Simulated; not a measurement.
# I2Zn2O8H2, PBE: a self-consistent calculation at fixed positions

Program: an electronic-structure code (development build), plane waves with its own PAW datasets. The cell matches entry 7019641 of the Crystallography Open Database, at 0.974 times its volume per atom.

## Input

Lengths are in Å, energies in eV and positions fractional. Keys for the starting density, mixing and convergence are left out.

```yaml
crystal:
  lattice:
    - [4.636, 0.0, 0.0]
    - [2.318, -5.570694, 0.0]
    - [0.002082, 0.0, -6.275704]
  atoms:
    - { symbol: I, position: [0.77094, 0.38992, 0.6449] }
    - { symbol: I, position: [0.16086, 0.61008, 0.1449] }
    - { symbol: Zn, position: [0.4641, 0.0024, 0.8962] }
    - { symbol: Zn, position: [0.4665, 0.9976, 0.3962] }
    - { symbol: O, position: [0.7014, 0.1132, 0.6455] }
    - { symbol: O, position: [0.8146, 0.8868, 0.1455] }
    - { symbol: O, position: [0.0416, 0.3128, 0.4301] }
    - { symbol: O, position: [0.3544, 0.6872, 0.9301] }
    - { symbol: O, position: [0.5753, 0.3174, 0.4285] }
    - { symbol: O, position: [0.8927, 0.6826, 0.9285] }
    - { symbol: O, position: [0.2081, 0.1758, 0.1468] }
    - { symbol: O, position: [0.3839, 0.8242, 0.6468] }
    - { symbol: H, position: [0.035, 0.33, 0.14] }
    - { symbol: H, position: [0.365, 0.67, 0.64] }
kpoints:
  mp_grid: { grid: [4, 3, 3], shift: [0.0, 0.5, 0.5] }
magnetization:
  spin_polarized: false
scf:
  occupations: { method: fermi_dirac }
  lower_state_search: "off"
hamiltonian:
  pseudopotentials: { kind: paw }
  xc: pbe
basis:
  ecutwfc: 420
```

## Result

- Free energy: -26210.1023 eV per cell, -1872.1502 eV per atom (its zero depends on the PAW datasets)
- Energy extrapolated to zero smearing: -26210.0412 eV per cell
- Valence electrons: 108
- k-points at the start of the run: 19
- Spin: not polarised

Electrons near each atom are the smooth valence density's integral over a sphere (radii in Å: I 1.40, Zn 1.40, O 0.95, H 0.66). The spheres may overlap, only waves up to 11 Å⁻¹ are summed, and the values aren't ionic charges.

| Atom | Electrons |
|---|---|
| I 1 | 16.35 |
| I 2 | 16.34 |
| Zn 3 | 11.49 |
| Zn 4 | 11.49 |
| O 5 | 5.78 |
| O 6 | 5.78 |
| O 7 | 5.82 |
| O 8 | 5.82 |
| O 9 | 5.82 |
| O 10 | 5.82 |
| O 11 | 5.85 |
| O 12 | 5.85 |
| H 13 | 1.09 |
| H 14 | 1.09 |

Long-wave Fourier components of the smooth valence density, as its integral over the cell times exp(-iG·r), in electrons:

| h k l | d, Å | Re | Im |
|---|---|---|---|
| 0 1 0 | 5.571 | 3.24 | 0.00 |
| 1 0 0 | 4.280 | -11.2 | -1.71 |
| 1 1 0 | 4.280 | -11.2 | -1.71 |
| 0 1 1 | 4.166 | 1.31 | 24.4 |
| 0 1 -1 | 4.166 | -1.31 | 24.4 |
| 1 0 1 | 3.537 | -7.66 | -25.6 |
| 1 1 1 | 3.537 | 7.66 | 25.6 |
| 1 0 -1 | 3.536 | 25.3 | -4.46 |
| 1 1 -1 | 3.536 | -25.3 | 4.46 |
| 0 0 2 | 3.138 | 5.91 | -7.77 |
| 1 2 0 | 2.898 | -33.8 | -1.61 |
| 1 -1 0 | 2.898 | -33.8 | -1.61 |
| 0 2 0 | 2.785 | 3.83 | 0.00 |
| 0 1 2 | 2.734 | 0.95 | 14.5 |

This state isn't known to be the ground state.
